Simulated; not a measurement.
# Y6Ag6Mg6, PBE: a self-consistent calculation at fixed positions

Program: an electronic-structure code (development build), plane waves with its own PAW datasets. The cell is a crystal's, with a point defect. It was generated, and needn't be a real material.

## Input

Lengths are in Å, energies in eV and positions fractional. Keys for the starting density, mixing and convergence are left out.

```yaml
crystal:
  lattice:
    - [3.920464, 6.752263, -0.1333]
    - [-4.10136, 6.773565, 4.201261]
    - [-0.068677, -0.126627, 8.541976]
  atoms:
    - { symbol: "Y", position: [0.600121, 0.393618, 0.072994] }
    - { symbol: "Y", position: [0.578249, 0.38962, 0.542796] }
    - { symbol: "Y", position: [0.400435, 0.015612, 0.237233] }
    - { symbol: "Y", position: [0.373336, 0.013153, 0.732758] }
    - { symbol: "Y", position: [0.008141, 0.582079, 0.446802] }
    - { symbol: "Y", position: [0.999687, 0.603152, 0.954313] }
    - { symbol: Ag, position: [0.345144, 0.332062, 0.325473] }
    - { symbol: Ag, position: [0.347522, 0.306838, 0.845984] }
    - { symbol: Mg, position: [0.660388, 0.644851, 0.172076] }
    - { symbol: Ag, position: [0.671965, 0.672455, 0.668101] }
    - { symbol: Ag, position: [0.001252, 0.992593, 0.252391] }
    - { symbol: Ag, position: [0.016741, 0.985508, 0.758101] }
    - { symbol: Mg, position: [0.275081, 0.722429, 0.127962] }
    - { symbol: Mg, position: [0.242151, 0.740457, 0.665777] }
    - { symbol: Mg, position: [0.71331, 0.02376, 0.973486] }
    - { symbol: Mg, position: [0.770731, 0.977473, 0.502929] }
    - { symbol: Mg, position: [0.010096, 0.264933, 0.367511] }
    - { symbol: Ag, position: [0.999804, 0.265523, 0.864427] }
kpoints:
  mp_grid: { grid: [3, 3, 3], shift: [0.5, 0.0, 0.0] }
magnetization:
  spin_polarized: false
scf:
  occupations: { method: cold, width: 0.2273 }
  lower_state_search: "off"
hamiltonian:
  pseudopotentials: { kind: paw }
  xc: pbe
basis:
  ecutwfc: 420
```

## Result

- Free energy: -80180.8202 eV per cell, -4454.4900 eV per atom (its zero depends on the PAW datasets)
- Energy extrapolated to zero smearing: -80180.7970 eV per cell
- Valence electrons: 240
- k-points at the start of the run: 14
- Spin: not polarised

Electrons near each atom are the smooth valence density's integral over a sphere (radii in Å: Y 1.40, Ag 1.40, Mg 1.40). The spheres may overlap, only waves up to 11 Å⁻¹ are summed, and the values aren't ionic charges.

| Atom | Electrons |
|---|---|
| Y 1 | 8.76 |
| Y 2 | 8.73 |
| Y 3 | 8.70 |
| Y 4 | 8.75 |
| Y 5 | 8.71 |
| Y 6 | 8.73 |
| Ag 7 | 18.15 |
| Ag 8 | 18.11 |
| Mg 9 | 9.07 |
| Ag 10 | 18.02 |
| Ag 11 | 18.03 |
| Ag 12 | 18.13 |
| Mg 13 | 8.95 |
| Mg 14 | 8.90 |
| Mg 15 | 8.91 |
| Mg 16 | 8.91 |
| Mg 17 | 8.94 |
| Ag 18 | 17.95 |

Long-wave Fourier components of the smooth valence density, as the integral over the cell of the density times exp(-iG·r), in electrons:

| h k l | d, Å | Re | Im |
|---|---|---|---|
| 0 0 1 | 7.279 | 4.53 | 13.3 |
| 0 1 1 | 7.272 | -2.36 | -7.17 |
| 0 1 0 | 6.950 | 8.37 | -18.1 |
| 1 0 0 | 6.819 | 15.4 | -10.9 |
| 1 1 0 | 6.791 | 6.91 | 2.42 |
| 1 0 -1 | 5.860 | 7.55 | -12.1 |
| 1 1 1 | 5.666 | 15.2 | -8.39 |
| 1 -1 -1 | 4.487 | -7.44 | 0.35 |
| 1 1 -1 | 4.474 | -8.91 | 3.57 |
| 1 0 1 | 4.400 | -1.24 | 0.72 |
| 1 2 1 | 4.382 | -9.89 | 8.49 |
| 0 1 2 | 4.269 | 35.8 | 0.50 |
| 0 1 -1 | 4.074 | 4.50 | -13.1 |
| 0 2 1 | 4.071 | -1.43 | -18.8 |

This state isn't known to be the ground state.
